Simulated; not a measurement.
# As2Ni2I6, r2SCAN: a self-consistent calculation at fixed positions

Program: an electronic-structure code (development build), plane waves with its own PAW datasets. The cell is a known structure type with other elements put in, at an estimated volume. It was generated, and needn't be a real material.

## Input

Lengths are in Å, energies in eV and positions fractional. Keys for the starting density, mixing and convergence are left out.

```yaml
crystal:
  lattice:
    - [7.456739, 0.0, 0.0]
    - [-3.72837, 6.457728, 0.0]
    - [0.0, 0.0, 6.246869]
  atoms:
    - { symbol: As, position: [0.3333, 0.6667, 0.75] }
    - { symbol: As, position: [0.6666, 0.3333, 0.25] }
    - { symbol: Ni, position: [0.0, 0.0, 0.0] }
    - { symbol: Ni, position: [0.0, 0.0, 0.5] }
    - { symbol: I, position: [0.15948, 0.31895, 0.25] }
    - { symbol: I, position: [0.84053, 0.15948, 0.75] }
    - { symbol: I, position: [0.68105, 0.84053, 0.25] }
    - { symbol: I, position: [0.84052, 0.68105, 0.75] }
    - { symbol: I, position: [0.15947, 0.84052, 0.25] }
    - { symbol: I, position: [0.31895, 0.15947, 0.75] }
kpoints:
  mp_grid: { grid: [3, 3, 3], shift: [0.0, 0.0, 0.5] }
magnetization:
  spin_polarized: false
scf:
  occupations: { method: fermi_dirac, width: 0.0157 }
  lower_state_search: "off"
hamiltonian:
  pseudopotentials: { kind: paw }
  xc: r2scan
basis:
  ecutwfc: 500
```

## Result

- Free energy: -66582.6577 eV per cell, -6658.2658 eV per atom (its zero depends on the PAW datasets)
- Energy extrapolated to zero smearing: -66582.6515 eV per cell
- Valence electrons: 168
- k-points at the start of the run: 8
- Spin: not polarised

Electrons near each atom are the smooth valence density's integral over a sphere (radii in Å: As 1.40, Ni 1.38, I 1.40). The spheres may overlap, only waves up to 11 Å⁻¹ are summed, and the values aren't ionic charges.

| Atom | Electrons |
|---|---|
| As 1 | 13.38 |
| As 2 | 13.38 |
| Ni 3 | 17.69 |
| Ni 4 | 17.69 |
| I 5 | 15.08 |
| I 6 | 15.08 |
| I 7 | 15.08 |
| I 8 | 15.08 |
| I 9 | 15.08 |
| I 10 | 15.08 |

Long-wave Fourier components of the smooth valence density, as its integral over the cell times exp(-iG·r), in electrons:

| h k l | d, Å | Re | Im |
|---|---|---|---|
| 0 1 0 | 6.458 | 39.6 | 0.00 |
| 1 0 0 | 6.458 | 39.6 | 0.00 |
| 1 -1 0 | 6.458 | 39.6 | 0.00 |
| 0 1 1 | 4.490 | -0.74 | 0.00 |
| 0 1 -1 | 4.490 | 0.74 | 0.00 |
| 1 0 1 | 4.490 | 0.74 | 0.01 |
| 1 0 -1 | 4.490 | -0.74 | -0.01 |
| 1 -1 1 | 4.490 | -0.74 | -0.01 |
| 1 -1 -1 | 4.490 | 0.74 | 0.01 |
| 1 1 0 | 3.728 | 28.7 | 0.01 |
| 1 -2 0 | 3.728 | 28.7 | 0.01 |
| 2 -1 0 | 3.728 | 28.7 | 0.01 |
| 0 2 0 | 3.229 | -14.1 | 0.00 |
| 2 0 0 | 3.229 | -14.1 | -0.01 |

This state isn't known to be the ground state.
